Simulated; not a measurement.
# Gd2O2, a composed functional +U: a self-consistent calculation at fixed positions

Program: an electronic-structure code (development build), plane waves with its own PAW datasets. The cell is disordered. It was generated, and needn't be a real material.

## Input

Lengths are in Å, energies in eV and positions fractional. Keys for the starting density, mixing and convergence are left out.

```yaml
crystal:
  lattice:
    - [3.932459, -0.582808, 0.691792]
    - [0.058509, 5.150186, -0.478619]
    - [-0.409333, -0.245987, 3.946423]
  atoms:
    - { symbol: Gd, position: [0.292295, 0.984289, 0.011371] }
    - { symbol: Gd, position: [0.905704, 0.398927, 0.670268] }
    - { symbol: O, position: [0.669559, 0.919663, 0.468195] }
    - { symbol: O, position: [0.297971, 0.525315, 0.169008] }
kpoints:
  mp_grid: { grid: [5, 4, 5], shift: [0.0, 0.5, 0.0] }
magnetization:
  spin_polarized: false
scf:
  occupations: { method: fermi_dirac }
hamiltonian:
  pseudopotentials: { kind: paw }
  xc:
    exchange: { pbe: { weight: 1.0, kappa: 0.857, mu: 0.1964 } }
    correlation: { pbe: { weight: 1.0, beta: 0.0359 } }
  hubbard:
    projectors: all-electron-ortho-atomic
    sites: [{ species: Gd, l: f, u_eff: 4.94 }]
basis:
  ecutwfc: 420
```

## Result

- Free energy: -19775.1406 eV per cell, -4943.7852 eV per atom (its zero depends on the PAW datasets)
- Energy extrapolated to zero smearing: -19775.1352 eV per cell
- Valence electrons: 48
- k-points at the start of the run: 50
- Spin: not polarised

Electrons near each atom are the smooth valence density's integral over a sphere (radii in Å: Gd 1.40, O 0.95). The spheres may overlap, only waves up to 11 Å⁻¹ are summed, and the values aren't ionic charges.

| Atom | Electrons |
|---|---|
| Gd 1 | 15.91 |
| Gd 2 | 15.91 |
| O 3 | 5.50 |
| O 4 | 5.51 |

Eigenvalues of the Hubbard occupation matrices (for one spin):

- Gd 1 4f: 0.00 0.00 0.00 0.97 0.98 0.98 0.99
- Gd 2 4f: 0.00 0.00 0.00 0.96 0.99 0.99 0.99

Long-wave Fourier components of the smooth valence density, as its integral over the cell times exp(-iG·r), in electrons:

| h k l | d, Å | Re | Im |
|---|---|---|---|
| 0 1 0 | 5.061 | 2.12 | -3.54 |
| 1 0 0 | 3.984 | 3.22 | -5.69 |
| 0 0 1 | 3.921 | 4.05 | 4.68 |
| 1 -1 0 | 3.365 | -15.1 | -0.62 |
| 0 1 -1 | 3.343 | 2.14 | 8.10 |
| 1 1 0 | 2.939 | -7.11 | -13.8 |
| 0 1 1 | 2.903 | 14.9 | -2.79 |
| 1 0 1 | 2.878 | -14.0 | -9.41 |
| 1 -1 1 | 2.758 | 5.08 | -20.6 |
| 1 0 -1 | 2.718 | 3.20 | -26.5 |
| 0 2 0 | 2.531 | 17.6 | 12.6 |
| 1 1 -1 | 2.401 | -6.04 | -1.68 |
| 1 -1 -1 | 2.389 | -1.65 | -2.20 |
| 1 1 1 | 2.305 | 13.1 | -7.82 |

This state isn't known to be the ground state.
